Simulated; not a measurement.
# NaLi5Sn4, r2SCAN: a self-consistent calculation at fixed positions

Program: an electronic-structure code (development build), plane waves with its own PAW datasets. The cell is a slab in vacuum. It was generated, and needn't be a real material.

## Input

Lengths are in Å, energies in eV and positions fractional. Keys for the starting density, mixing and convergence are left out.

```yaml
crystal:
  lattice:
    - [4.71923, 0.0, 0.0]
    - [-2.417792, -4.082595, 0.0]
    - [0.0, 0.0, 26.68310066]
  atoms:
    - { symbol: Na, position: [0.882148, 0.165507, 0.68144632] }
    - { symbol: Li, position: [0.491465, 0.498126, 0.39864315] }
    - { symbol: Li, position: [0.167635, 0.836334, 0.41921323] }
    - { symbol: Sn, position: [0.52593, 0.507579, 0.60798239] }
    - { symbol: Sn, position: [0.509374, 0.501146, 0.500336] }
    - { symbol: Li, position: [0.167443, 0.834982, 0.31855368] }
    - { symbol: Sn, position: [0.826535, 0.168942, 0.35891753] }
    - { symbol: Li, position: [0.186761, 0.841547, 0.56351526] }
    - { symbol: Sn, position: [0.849217, 0.162593, 0.46742463] }
    - { symbol: Li, position: [0.218828, 0.840771, 0.65154279] }
kpoints:
  mp_grid: { grid: [5, 5, 1], shift: [0.0, 0.5, 0.0] }
magnetization:
  spin_polarized: false
scf:
  occupations: { method: fermi_dirac, width: 0.0246 }
  lower_state_search: "off"
hamiltonian:
  pseudopotentials: { kind: paw }
  xc: r2scan
efield:
  axis: 3
  dipole_correction: true
  amplitude: 0.164
basis:
  ecutwfc: 500
```

## Result

- Free energy: -26669.6792 eV per cell, -2666.9679 eV per atom (its zero depends on the PAW datasets)
- Energy extrapolated to zero smearing: -26669.6758 eV per cell
- Valence electrons: 80
- k-points at the start of the run: 13
- Spin: not polarised

Electrons near each atom are the smooth valence density's integral over a sphere (radii in Å: Na 1.40, Li 1.40, Sn 1.40). The spheres may overlap, only waves up to 11 Å⁻¹ are summed, and the values aren't ionic charges.

| Atom | Electrons |
|---|---|
| Na 1 | 8.22 |
| Li 2 | 2.70 |
| Li 3 | 2.61 |
| Sn 4 | 12.27 |
| Sn 5 | 12.35 |
| Li 6 | 2.46 |
| Sn 7 | 12.29 |
| Li 8 | 2.55 |
| Sn 9 | 12.33 |
| Li 10 | 2.62 |

Long-wave Fourier components of the smooth valence density, as the integral over the cell of the density times exp(-iG·r), in electrons:

| h k l | d, Å | Re | Im |
|---|---|---|---|
| 0 0 1 | 26.683 | -61.5 | 0.92 |
| 0 0 2 | 13.342 | 22.0 | 1.32 |
| 0 0 3 | 8.894 | 7.22 | -5.29 |
| 0 0 4 | 6.671 | -9.39 | 7.08 |
| 0 0 5 | 5.337 | -6.06 | -5.88 |
| 0 0 6 | 4.447 | 18.6 | 5.46 |
| 1 -1 0 | 4.111 | 6.62 | 16.7 |
| 0 1 0 | 4.083 | -4.09 | -16.3 |
| 1 -1 1 | 4.063 | -6.20 | -2.73 |
| 1 -1 -1 | 4.063 | -10.5 | -19.9 |
| 1 0 0 | 4.061 | -2.98 | 16.7 |
| 0 1 1 | 4.036 | 3.87 | 4.51 |
| 0 1 -1 | 4.036 | 9.60 | 18.1 |
| 1 0 1 | 4.014 | 9.17 | -17.9 |

This state isn't known to be the ground state.
